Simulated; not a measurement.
# Al2Ti2O8, r2SCAN: a self-consistent calculation at fixed positions

Program: an electronic-structure code (development build), plane waves with its own PAW datasets. The cell is a known structure type with other elements put in, at an estimated volume. It was generated, and needn't be a real material.

## Input

Lengths are in Å, energies in eV and positions fractional. Keys for the starting density, mixing and convergence are left out.

```yaml
crystal:
  lattice:
    - [-3.27527714, 3.27527714, 2.96374454]
    - [3.27527714, -3.27527714, 2.96374454]
    - [3.27527714, 3.27527714, -2.96374454]
  atoms:
    - { symbol: Al, position: [0.375, 0.625, 0.75] }
    - { symbol: Al, position: [0.625, 0.375, 0.25] }
    - { symbol: Ti, position: [0.875, 0.125, 0.75] }
    - { symbol: Ti, position: [0.125, 0.875, 0.25] }
    - { symbol: O, position: [0.2611, 0.1953, 0.0658] }
    - { symbol: O, position: [0.1953, 0.6295, 0.9342] }
    - { symbol: O, position: [0.6295, 0.1953, 0.4342] }
    - { symbol: O, position: [0.1953, 0.2611, 0.5658] }
    - { symbol: O, position: [0.7389, 0.8047, 0.9342] }
    - { symbol: O, position: [0.8047, 0.7389, 0.4342] }
    - { symbol: O, position: [0.3705, 0.8047, 0.5658] }
    - { symbol: O, position: [0.8047, 0.3705, 0.0658] }
kpoints:
  mp_grid: { grid: [4, 4, 4], shift: [0.5, 0.5, 0.5] }
magnetization:
  spin_polarized: false
scf:
  occupations: { method: methfessel_paxton, width: 0.0958 }
  lower_state_search: "off"
hamiltonian:
  pseudopotentials: { kind: paw }
  xc: r2scan
basis:
  ecutwfc: 500
```

## Result

- Free energy: -10645.4932 eV per cell, -887.1244 eV per atom (its zero depends on the PAW datasets)
- Energy extrapolated to zero smearing: -10645.4914 eV per cell
- Valence electrons: 78
- k-points at the start of the run: 11
- Spin: not polarised

Electrons near each atom are the smooth valence density's integral over a sphere (radii in Å: Al 1.40, Ti 1.40, O 0.95). The spheres may overlap, only waves up to 11 Å⁻¹ are summed, and the values aren't ionic charges.

| Atom | Electrons |
|---|---|
| Al 1 | 6.83 |
| Al 2 | 6.83 |
| Ti 3 | 10.84 |
| Ti 4 | 10.84 |
| O 5 | 5.77 |
| O 6 | 5.77 |
| O 7 | 5.77 |
| O 8 | 5.77 |
| O 9 | 5.77 |
| O 10 | 5.77 |
| O 11 | 5.77 |
| O 12 | 5.77 |

Long-wave Fourier components of the smooth valence density, as its integral over the cell times exp(-iG·r), in electrons:

| h k l | d, Å | Re | Im |
|---|---|---|---|
| 0 1 -1 | 4.395 | -9.91 | 0.00 |
| 1 0 0 | 4.395 | 9.91 | 0.00 |
| 1 0 -1 | 4.395 | 9.91 | 0.00 |
| 0 1 0 | 4.395 | 9.91 | 0.00 |
| 1 -1 1 | 3.275 | -22.4 | 0.00 |
| 1 -1 -1 | 3.275 | 22.4 | 0.00 |
| 0 1 -2 | 2.626 | 1.43 | 0.00 |
| 1 0 1 | 2.626 | 1.43 | 0.00 |
| 1 0 -2 | 2.626 | 1.43 | 0.00 |
| 1 -2 1 | 2.626 | 1.43 | 0.00 |
| 0 1 1 | 2.626 | -1.43 | 0.00 |
| 1 -2 0 | 2.626 | 1.43 | 0.00 |
| 2 -1 0 | 2.626 | 1.43 | 0.00 |
| 2 -1 -1 | 2.626 | -1.43 | 0.00 |

This state isn't known to be the ground state.
